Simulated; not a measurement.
# O4Co2, a composed functional: a self-consistent calculation at fixed positions

Program: an electronic-structure code (development build), plane waves with its own PAW datasets. The cell is a known structure type with other elements put in, then strained and with its atoms displaced. It was generated, and needn't be a real material.

## Input

Lengths are in Å, energies in eV and positions fractional. Keys for the starting density, mixing and convergence are left out.

```yaml
crystal:
  lattice:
    - [4.220094, -0.091302, -0.104223]
    - [-0.091302, 4.385391, 0.000934]
    - [-0.071742, 0.000643, 2.974509]
  atoms:
    - { symbol: O, position: [0.287299, 0.327502, 0.021711] }
    - { symbol: O, position: [0.200286, 0.847051, 0.495122] }
    - { symbol: O, position: [0.662874, 0.698415, 0.026322] }
    - { symbol: O, position: [0.791788, 0.224526, 0.568942] }
    - { symbol: Co, position: [0.022275, 0.979666, 0.027555], spin: 3.0 }
    - { symbol: Co, position: [0.468176, 0.53052, 0.501162], spin: 3.0 }
kpoints:
  mp_grid: { grid: [4, 4, 6], shift: [0.5, 0.0, 0.0] }
magnetization:
  spin_polarized: true
scf:
  occupations: { method: fermi_dirac }
hamiltonian:
  pseudopotentials: { kind: paw }
  xc: { exchange: { pbe: 0.47, b88: 0.53 }, correlation: lyp }
basis:
  ecutwfc: 420
```

## Result

- Free energy: -12531.2490 eV per cell, -2088.5415 eV per atom (its zero depends on the PAW datasets)
- Energy extrapolated to zero smearing: -12531.1827 eV per cell
- Valence electrons: 58
- k-points at the start of the run: 48
- Spin: collinear
- Total spin moment of the cell: about 2.1 μB

Electrons near each atom are the smooth valence density's integral over a sphere (radii in Å: O 0.95, Co 1.39). The spheres may overlap, only waves up to 11 Å⁻¹ are summed, and the values aren't ionic charges. The spin moments are the program's own, from other spheres that don't overlap.

| Atom | Electrons | Spin moment, μB |
|---|---|---|
| O 1 | 5.66 | 0.17 |
| O 2 | 5.80 | 0.14 |
| O 3 | 5.67 | 0.14 |
| O 4 | 5.51 | 0.22 |
| Co 5 | 18.11 | 0.64 |
| Co 6 | 18.22 | 0.59 |

Long-wave Fourier components of the smooth valence density, as the integral over the cell of the density times exp(-iG·r), in electrons:

| h k l | d, Å | Re | Im |
|---|---|---|---|
| 0 1 0 | 4.382 | -0.14 | 3.98 |
| 1 0 0 | 4.213 | -0.82 | -5.28 |
| 1 -1 0 | 3.104 | 25.6 | 1.86 |
| 1 1 0 | 2.975 | 27.0 | -2.25 |
| 0 0 1 | 2.972 | 0.15 | -1.67 |
| 1 0 -1 | 2.486 | 18.8 | 1.72 |
| 0 1 -1 | 2.461 | 14.1 | 1.12 |
| 0 1 1 | 2.458 | 18.1 | -1.58 |
| 1 0 1 | 2.375 | 14.7 | -0.61 |
| 0 2 0 | 2.191 | 10.6 | 1.62 |
| 1 -1 -1 | 2.185 | 12.4 | 0.25 |
| 1 1 -1 | 2.140 | -10.7 | 0.47 |
| 1 -1 1 | 2.110 | 10.1 | -7.22 |
| 2 0 0 | 2.107 | 9.06 | -0.57 |

This state isn't known to be the ground state.
